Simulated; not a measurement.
# Bi4Pt2F8, a composed functional: a self-consistent calculation at fixed positions

Program: an electronic-structure code (development build), plane waves with its own PAW datasets. The cell is a known structure type with other elements put in, at an estimated volume, with no exact symmetry. It was generated, and needn't be a real material.

## Input

Lengths are in Å, energies in eV and positions fractional. Keys for the starting density, mixing and convergence are left out.

```yaml
crystal:
  lattice:
    - [-0.00188971, 0.01469917, 6.33281731]
    - [4.51933221, -4.33518666, 3.15430455]
    - [4.52850344, 4.34246818, -3.15706146]
  atoms:
    - { symbol: Bi, position: [0.310894, 0.858706, 0.476365] }
    - { symbol: Bi, position: [0.154029, 0.521394, 0.838338] }
    - { symbol: Bi, position: [0.683532, 0.107562, 0.519493] }
    - { symbol: Bi, position: [0.812079, 0.522891, 0.163911] }
    - { symbol: Pt, position: [0.134975, 0.9944, 0.964903] }
    - { symbol: Pt, position: [0.681461, 0.032362, 0.031141] }
    - { symbol: F, position: [0.271879, 0.065785, 0.330867] }
    - { symbol: F, position: [0.378333, 0.685979, 0.148844] }
    - { symbol: F, position: [0.043195, 0.896937, 0.718284] }
    - { symbol: F, position: [0.940157, 0.314039, 0.900415] }
    - { symbol: F, position: [0.754371, 0.682066, 0.893563] }
    - { symbol: F, position: [0.827755, 0.88904, 0.32025] }
    - { symbol: F, position: [0.571284, 0.322616, 0.123841] }
    - { symbol: F, position: [0.437233, 0.12088, 0.680455] }
kpoints:
  mp_grid: { grid: [4, 3, 3], shift: [0.0, 0.0, 0.5] }
magnetization:
  spin_polarized: false
scf:
  occupations: { method: gaussian, width: 0.0119 }
  lower_state_search: "off"
hamiltonian:
  pseudopotentials: { kind: paw }
  xc:
    exchange: { pbe: { weight: 1.0, kappa: 1.176, mu: 0.1103 } }
    correlation: pbesol
basis:
  ecutwfc: 420
```

## Result

- Free energy: -79987.7439 eV per cell, -5713.4103 eV per atom (its zero depends on the PAW datasets)
- Energy extrapolated to zero smearing: -79987.7433 eV per cell
- Valence electrons: 152
- k-points at the start of the run: 19
- Spin: not polarised

Electrons near each atom are the smooth valence density's integral over a sphere (radii in Å: Bi 1.40, Pt 1.40, F 0.96). The spheres may overlap, only waves up to 11 Å⁻¹ are summed, and the values aren't ionic charges.

| Atom | Electrons |
|---|---|
| Bi 1 | 13.19 |
| Bi 2 | 12.59 |
| Bi 3 | 12.88 |
| Bi 4 | 12.63 |
| Pt 5 | 17.67 |
| Pt 6 | 17.02 |
| F 7 | 6.89 |
| F 8 | 6.68 |
| F 9 | 7.02 |
| F 10 | 6.69 |
| F 11 | 6.67 |
| F 12 | 6.76 |
| F 13 | 6.73 |
| F 14 | 6.69 |

Long-wave Fourier components of the smooth valence density, as its integral over the cell times exp(-iG·r), in electrons:

| h k l | d, Å | Re | Im |
|---|---|---|---|
| 0 0 1 | 6.273 | 28.3 | -1.22 |
| 0 1 0 | 6.263 | 34.4 | 3.84 |
| 1 0 -1 | 5.190 | 0.74 | -4.01 |
| 1 1 0 | 5.187 | 4.40 | 3.13 |
| 1 0 0 | 5.130 | 3.63 | 5.67 |
| 1 1 -1 | 5.107 | 10.7 | 0.29 |
| 0 1 1 | 4.524 | -10.1 | -1.57 |
| 0 1 -1 | 4.346 | -17.2 | -3.52 |
| 1 1 1 | 3.394 | -8.87 | -8.49 |
| 1 -1 -1 | 3.392 | 13.2 | 5.63 |
| 1 0 -2 | 3.389 | -23.6 | -17.3 |
| 1 2 0 | 3.384 | 23.9 | 14.7 |
| 1 0 1 | 3.339 | 24.2 | 22.6 |
| 1 -1 0 | 3.337 | -16.4 | -11.8 |

This state isn't known to be the ground state.
